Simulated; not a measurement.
# As2Zn2CuO8, a composed functional: a self-consistent calculation at fixed positions

Program: an electronic-structure code (development build), plane waves with its own PAW datasets. The cell is disordered. It was generated, and needn't be a real material.

## Input

Lengths are in Å, energies in eV and positions fractional. Keys for the starting density, mixing and convergence are left out.

```yaml
crystal:
  lattice:
    - [5.361041, -1.243435, -0.260355]
    - [0.088976, 5.250492, -0.623802]
    - [-0.412091, -0.404377, 5.820418]
  atoms:
    - { symbol: As, position: [0.109079, 0.537232, 0.011558] }
    - { symbol: As, position: [0.381462, 0.080806, 0.521802] }
    - { symbol: Zn, position: [0.571325, 0.52949, 0.221211] }
    - { symbol: Zn, position: [0.974911, 0.376974, 0.420917] }
    - { symbol: Cu, position: [0.884685, 0.946275, 0.647346] }
    - { symbol: O, position: [0.708381, 0.304784, 0.836351] }
    - { symbol: O, position: [0.23073, 0.73209, 0.700157] }
    - { symbol: O, position: [0.533162, 0.736166, 0.902135] }
    - { symbol: O, position: [0.883062, 0.868861, 0.045997] }
    - { symbol: O, position: [0.609605, 0.51878, 0.62303] }
    - { symbol: O, position: [0.646651, 0.999004, 0.240526] }
    - { symbol: O, position: [0.205531, 0.167143, 0.160159] }
    - { symbol: O, position: [0.46061, 0.085618, 0.97197] }
kpoints:
  mp_grid: { grid: [4, 4, 3], shift: [0.0, 0.5, 0.5] }
magnetization:
  spin_polarized: false
scf:
  occupations: { method: fermi_dirac }
  lower_state_search: "off"
hamiltonian:
  pseudopotentials: { kind: paw }
  xc: { exchange: { pbe: 0.61, rpw86: 0.39 }, correlation: pbe }
basis:
  ecutwfc: 420
```

## Result

- Free energy: -27564.1906 eV per cell, -2120.3224 eV per atom (its zero depends on the PAW datasets)
- Energy extrapolated to zero smearing: -27564.0823 eV per cell
- Valence electrons: 121
- k-points at the start of the run: 24
- Spin: not polarised

Electrons near each atom are the smooth valence density's integral over a sphere (radii in Å: As 1.40, Zn 1.40, Cu 1.40, O 0.95). The spheres may overlap, only waves up to 11 Å⁻¹ are summed, and the values aren't ionic charges.

| Atom | Electrons |
|---|---|
| As 1 | 13.52 |
| As 2 | 13.50 |
| Zn 3 | 10.93 |
| Zn 4 | 10.93 |
| Cu 5 | 18.01 |
| O 6 | 5.35 |
| O 7 | 5.40 |
| O 8 | 5.27 |
| O 9 | 5.32 |
| O 10 | 5.36 |
| O 11 | 5.35 |
| O 12 | 5.38 |
| O 13 | 5.27 |

Long-wave Fourier components of the smooth valence density, as its integral over the cell times exp(-iG·r), in electrons:

| h k l | d, Å | Re | Im |
|---|---|---|---|
| 0 0 1 | 5.686 | -2.20 | 5.48 |
| 1 0 0 | 5.340 | 1.16 | 6.62 |
| 0 1 0 | 5.060 | 5.44 | -0.02 |
| 0 1 -1 | 4.257 | -3.53 | -4.26 |
| 1 0 -1 | 4.205 | 1.97 | -10.1 |
| 1 -1 0 | 4.174 | 2.20 | 1.17 |
| 1 0 1 | 3.641 | -6.64 | 1.42 |
| 1 -1 1 | 3.472 | -3.47 | 5.70 |
| 0 1 1 | 3.434 | -23.7 | 21.8 |
| 1 1 0 | 3.318 | -5.89 | 5.96 |
| 1 -1 -1 | 3.267 | -7.50 | 6.61 |
| 1 1 -1 | 3.202 | 9.13 | -5.01 |
| 0 0 2 | 2.843 | 9.06 | -17.9 |
| 0 1 -2 | 2.740 | -9.55 | 9.23 |

This state isn't known to be the ground state.
